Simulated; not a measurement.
# Zn4Ag2Au2, r2SCAN: a self-consistent calculation at fixed positions

Program: an electronic-structure code (development build), plane waves with its own PAW datasets. The cell is a slab in vacuum. It was generated, and needn't be a real material.

## Input

Lengths are in Å, energies in eV and positions fractional. Keys for the starting density, mixing and convergence are left out.

```yaml
crystal:
  lattice:
    - [4.409631, 0.0, 0.0]
    - [-2.202478, 3.840537, 0.0]
    - [0.0, 0.0, 19.194494]
  atoms:
    - { symbol: Zn, position: [0.16709, 0.68473, 0.01317] }
    - { symbol: Zn, position: [0.616379, 0.366243, 0.219498] }
    - { symbol: Zn, position: [0.964867, 0.054409, 0.108415] }
    - { symbol: Zn, position: [0.324459, 0.825283, 0.305574] }
    - { symbol: Ag, position: [0.289034, 0.681977, 0.19182] }
    - { symbol: Ag, position: [0.612898, 0.345506, 0.348826] }
    - { symbol: Au, position: [0.644493, 0.403728, 0.080868] }
    - { symbol: Au, position: [0.80503, 0.931599, 0.251932] }
kpoints:
  mp_grid: { grid: [5, 5, 1], shift: [0.0, 0.5, 0.0] }
magnetization:
  spin_polarized: false
scf:
  occupations: { method: fermi_dirac }
  lower_state_search: "off"
hamiltonian:
  pseudopotentials: { kind: paw }
  xc: r2scan
basis:
  ecutwfc: 500
```

## Result

- Free energy: -54832.0912 eV per cell, -6854.0114 eV per atom (its zero depends on the PAW datasets)
- Energy extrapolated to zero smearing: -54832.0489 eV per cell
- Valence electrons: 124
- k-points at the start of the run: 13
- Spin: not polarised

Electrons near each atom are the smooth valence density's integral over a sphere (radii in Å: Zn 1.40, Ag 1.40, Au 1.40). The spheres may overlap, only waves up to 11 Å⁻¹ are summed, and the values aren't ionic charges.

| Atom | Electrons |
|---|---|
| Zn 1 | 11.04 |
| Zn 2 | 11.83 |
| Zn 3 | 11.26 |
| Zn 4 | 12.17 |
| Ag 5 | 18.56 |
| Ag 6 | 18.17 |
| Au 7 | 17.98 |
| Au 8 | 18.42 |

Long-wave Fourier components of the smooth valence density, as its integral over the cell times exp(-iG·r), in electrons:

| h k l | d, Å | Re | Im |
|---|---|---|---|
| 0 0 1 | 19.195 | 31.2 | -91.9 |
| 0 0 2 | 9.597 | -33.6 | -19.9 |
| 0 0 3 | 6.398 | 11.7 | 5.10 |
| 0 0 4 | 4.799 | 7.17 | -19.1 |
| 0 1 0 | 3.841 | -9.87 | 5.92 |
| 0 0 5 | 3.839 | -0.89 | -8.74 |
| 1 0 0 | 3.825 | -15.9 | 11.4 |
| 1 -1 0 | 3.823 | -13.2 | -14.9 |
| 0 1 1 | 3.766 | -2.84 | 8.63 |
| 0 1 -1 | 3.766 | -11.3 | 4.53 |
| 1 0 1 | 3.752 | 21.3 | 12.9 |
| 1 0 -1 | 3.752 | -2.29 | -19.8 |
| 1 -1 1 | 3.750 | -8.70 | 6.83 |
| 1 -1 -1 | 3.750 | 3.92 | -5.99 |

This state isn't known to be the ground state.
